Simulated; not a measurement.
# Sr2Cd4, r2SCAN: a self-consistent calculation at fixed positions

Program: an electronic-structure code (development build), plane waves with its own PAW datasets. The cell is a known structure type with other elements put in, then strained and with its atoms displaced. It was generated, and needn't be a real material.

## Input

Lengths are in Å, energies in eV and positions fractional. Keys for the starting density, mixing and convergence are left out.

```yaml
crystal:
  lattice:
    - [-2.620217, 4.264967, 4.153763]
    - [5.278461, 0.009448, 0.013821]
    - [2.635628, 4.348715, -4.227826]
  atoms:
    - { symbol: Sr, position: [0.235155, 0.048874, 0.209948] }
    - { symbol: Sr, position: [0.681821, 0.893356, 0.825362] }
    - { symbol: Cd, position: [0.277066, 0.338184, 0.644056] }
    - { symbol: Cd, position: [0.940135, 0.34077, 0.248737] }
    - { symbol: Cd, position: [0.753655, 0.600927, 0.38509] }
    - { symbol: Cd, position: [0.101862, 0.649024, 0.76665] }
kpoints:
  mp_grid: { grid: [3, 4, 3], shift: [0.5, 0.5, 0.5] }
magnetization:
  spin_polarized: false
scf:
  occupations: { method: fermi_dirac }
  lower_state_search: "off"
hamiltonian:
  pseudopotentials: { kind: paw }
  xc: r2scan
basis:
  ecutwfc: 500
```

## Result

- Free energy: -40184.2013 eV per cell, -6697.3669 eV per atom (its zero depends on the PAW datasets)
- Energy extrapolated to zero smearing: -40184.1365 eV per cell
- Valence electrons: 100
- k-points at the start of the run: 18
- Spin: not polarised

Electrons near each atom are the smooth valence density's integral over a sphere (radii in Å: Sr 1.40, Cd 1.40). The spheres may overlap, only waves up to 11 Å⁻¹ are summed, and the values aren't ionic charges.

| Atom | Electrons |
|---|---|
| Sr 1 | 8.02 |
| Sr 2 | 7.95 |
| Cd 3 | 18.74 |
| Cd 4 | 18.80 |
| Cd 5 | 18.79 |
| Cd 6 | 18.76 |

Long-wave Fourier components of the smooth valence density, as the integral over the cell of the density times exp(-iG·r), in electrons:

| h k l | d, Å | Re | Im |
|---|---|---|---|
| 0 0 1 | 6.065 | -17.1 | 1.52 |
| 1 0 0 | 5.960 | 26.0 | -4.57 |
| 0 1 1 | 4.508 | 2.97 | 3.61 |
| 1 -1 0 | 4.493 | -0.18 | -2.19 |
| 0 1 0 | 4.479 | -29.3 | -2.76 |
| 1 -1 -1 | 4.458 | -6.09 | 4.96 |
| 1 0 1 | 4.306 | 29.6 | -9.77 |
| 1 0 -1 | 4.197 | -25.6 | 5.29 |
| 0 1 2 | 3.116 | -15.5 | -0.65 |
| 1 -1 1 | 3.114 | -22.1 | 8.04 |
| 1 1 1 | 3.095 | -37.4 | 1.11 |
| 0 1 -1 | 3.088 | 26.6 | 3.28 |
| 1 -1 -2 | 3.079 | 8.34 | 1.45 |
| 2 -1 0 | 3.078 | -20.6 | -0.89 |

This state isn't known to be the ground state.
